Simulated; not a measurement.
# GdSbBa2O6, PBE +U: a self-consistent calculation at fixed positions

Program: an electronic-structure code (development build), plane waves with its own PAW datasets. The cell is a known structure type with other elements put in, at an estimated volume. It was generated, and needn't be a real material.

## Input

Lengths are in Å, energies in eV and positions fractional. Keys for the starting density, mixing and convergence are left out.

```yaml
crystal:
  lattice:
    - [0.0, 4.27876966, 4.27876966]
    - [4.27876966, 0.0, 4.27876966]
    - [4.27876966, 4.27876966, 0.0]
  atoms:
    - { symbol: Gd, position: [0.0, 0.0, 0.0], spin: 7.0 }
    - { symbol: Sb, position: [0.5, 0.5, 0.5] }
    - { symbol: Ba, position: [0.25, 0.25, 0.25] }
    - { symbol: Ba, position: [0.75, 0.75, 0.75] }
    - { symbol: O, position: [0.731374923, 0.268625077, 0.268625077] }
    - { symbol: O, position: [0.268625077, 0.731374923, 0.731374923] }
    - { symbol: O, position: [0.268625077, 0.731374923, 0.268625077] }
    - { symbol: O, position: [0.731374923, 0.268625077, 0.731374923] }
    - { symbol: O, position: [0.268625077, 0.268625077, 0.731374923] }
    - { symbol: O, position: [0.731374923, 0.731374923, 0.268625077] }
kpoints:
  mp_grid: { grid: [4, 4, 4], shift: [0.0, 0.0, 0.0] }
magnetization:
  spin_polarized: true
scf:
  occupations: { method: fermi_dirac, width: 0.0343 }
hamiltonian:
  pseudopotentials: { kind: paw }
  xc: pbe
  hubbard:
    projectors: all-electron-ortho-atomic
    sites: [{ species: Gd, l: f, u_eff: 6.37 }]
basis:
  ecutwfc: 420
```

## Result

- Free energy: -31131.3685 eV per cell, -3113.1368 eV per atom (its zero depends on the PAW datasets)
- Energy extrapolated to zero smearing: -31131.3685 eV per cell
- Valence electrons: 89
- k-points at the start of the run: 8
- Spin: collinear
- Total spin moment of the cell: about 7.0 μB

Electrons near each atom are the smooth valence density's integral over a sphere (radii in Å: Gd 1.40, Sb 1.40, Ba 1.40, O 0.95). The spheres may overlap, only waves up to 11 Å⁻¹ are summed, and the values aren't ionic charges. The spin moments are the program's own, from other spheres that don't overlap.

| Atom | Electrons | Spin moment, μB |
|---|---|---|
| Gd 1 | 15.84 | 6.85 |
| Sb 2 | 14.04 | 0.00 |
| Ba 3 | 7.34 | 0.00 |
| Ba 4 | 7.34 | 0.00 |
| O 5 | 5.71 | -0.01 |
| O 6 | 5.71 | -0.01 |
| O 7 | 5.71 | -0.01 |
| O 8 | 5.71 | -0.01 |
| O 9 | 5.71 | -0.01 |
| O 10 | 5.71 | -0.01 |

Eigenvalues of the Hubbard occupation matrices (spin up; spin down):

- Gd 1 4f: 1.00 1.00 1.00 1.00 1.00 1.00 1.00; 0.00 0.01 0.01 0.01 0.01 0.01 0.01

Long-wave Fourier components of the smooth valence density, as its integral over the cell times exp(-iG·r), in electrons:

| h k l | d, Å | Re | Im |
|---|---|---|---|
| 0 0 1 | 4.941 | -1.46 | 0.00 |
| 0 1 0 | 4.941 | -1.46 | 0.00 |
| 1 0 0 | 4.941 | -1.46 | 0.00 |
| 1 1 1 | 4.941 | -1.46 | 0.00 |
| 0 1 1 | 4.279 | 23.9 | 0.00 |
| 1 0 1 | 4.279 | 23.9 | 0.00 |
| 1 1 0 | 4.279 | 23.9 | 0.00 |
| 0 1 -1 | 3.026 | 17.5 | 0.00 |
| 1 0 -1 | 3.026 | 17.5 | 0.00 |
| 1 1 2 | 3.026 | 17.5 | 0.00 |
| 1 2 1 | 3.026 | 17.5 | 0.00 |
| 1 -1 0 | 3.026 | 17.5 | 0.00 |
| 2 1 1 | 3.026 | 17.5 | 0.00 |
| 0 1 2 | 2.580 | 2.26 | 0.00 |

This state isn't known to be the ground state.
